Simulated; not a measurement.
# Y4, PBE: a self-consistent calculation at fixed positions

Program: an electronic-structure code (development build), plane waves with its own PAW datasets. The cell is strained, with displaced atoms. It was generated, and needn't be a real material.

## Input

Lengths are in Å, energies in eV and positions fractional. Keys for the starting density, mixing and convergence are left out.

```yaml
crystal:
  lattice:
    - [5.564551, 3.175988, -0.087385]
    - [-1.915601, 3.281211, -0.071296]
    - [1.811835, 3.091957, 5.787407]
  atoms:
    - { symbol: "Y", position: [0.006866, 0.347455, 0.258985] }
    - { symbol: "Y", position: [0.515168, 0.855715, 0.273748] }
    - { symbol: "Y", position: [0.432736, 0.183235, 0.724691] }
    - { symbol: "Y", position: [0.965999, 0.527081, 0.750443] }
kpoints:
  mp_grid: { grid: [3, 5, 3], shift: [0.5, 0.0, 0.5] }
magnetization:
  spin_polarized: false
scf:
  occupations: { method: fermi_dirac, width: 0.0671 }
  lower_state_search: "off"
hamiltonian:
  pseudopotentials: { kind: paw }
  xc: pbe
basis:
  ecutwfc: 420
```

## Result

- Free energy: -15394.1477 eV per cell, -3848.5369 eV per atom (its zero depends on the PAW datasets)
- Energy extrapolated to zero smearing: -15394.0905 eV per cell
- Valence electrons: 44
- k-points at the start of the run: 23
- Spin: not polarised

Electrons near each atom are the smooth valence density's integral over a sphere (radii in Å: Y 1.40). The spheres may overlap, only waves up to 11 Å⁻¹ are summed, and the values aren't ionic charges.

| Atom | Electrons |
|---|---|
| Y 1 | 8.79 |
| Y 2 | 8.81 |
| Y 3 | 8.84 |
| Y 4 | 8.82 |

Long-wave Fourier components of the smooth valence density, as its integral over the cell times exp(-iG·r), in electrons:

| h k l | d, Å | Re | Im |
|---|---|---|---|
| 0 0 1 | 5.862 | -3.21 | 0.01 |
| 1 0 0 | 5.687 | 0.58 | -1.28 |
| 1 0 1 | 5.557 | 4.20 | 1.01 |
| 0 1 0 | 3.653 | -3.42 | -4.88 |
| 0 1 1 | 3.573 | 3.48 | -3.37 |
| 1 0 -1 | 3.377 | -0.06 | -0.05 |
| 1 0 2 | 3.296 | -1.70 | 1.35 |
| 1 -1 0 | 3.282 | -11.4 | 1.77 |
| 1 1 1 | 3.251 | -10.6 | -2.30 |
| 2 0 1 | 3.203 | -9.60 | -2.71 |
| 0 0 2 | 2.931 | -19.6 | 0.50 |
| 1 1 0 | 2.901 | -15.1 | -4.45 |
| 1 -1 1 | 2.887 | 15.5 | 0.66 |
| 2 0 0 | 2.843 | 17.2 | 4.28 |

This state isn't known to be the ground state.
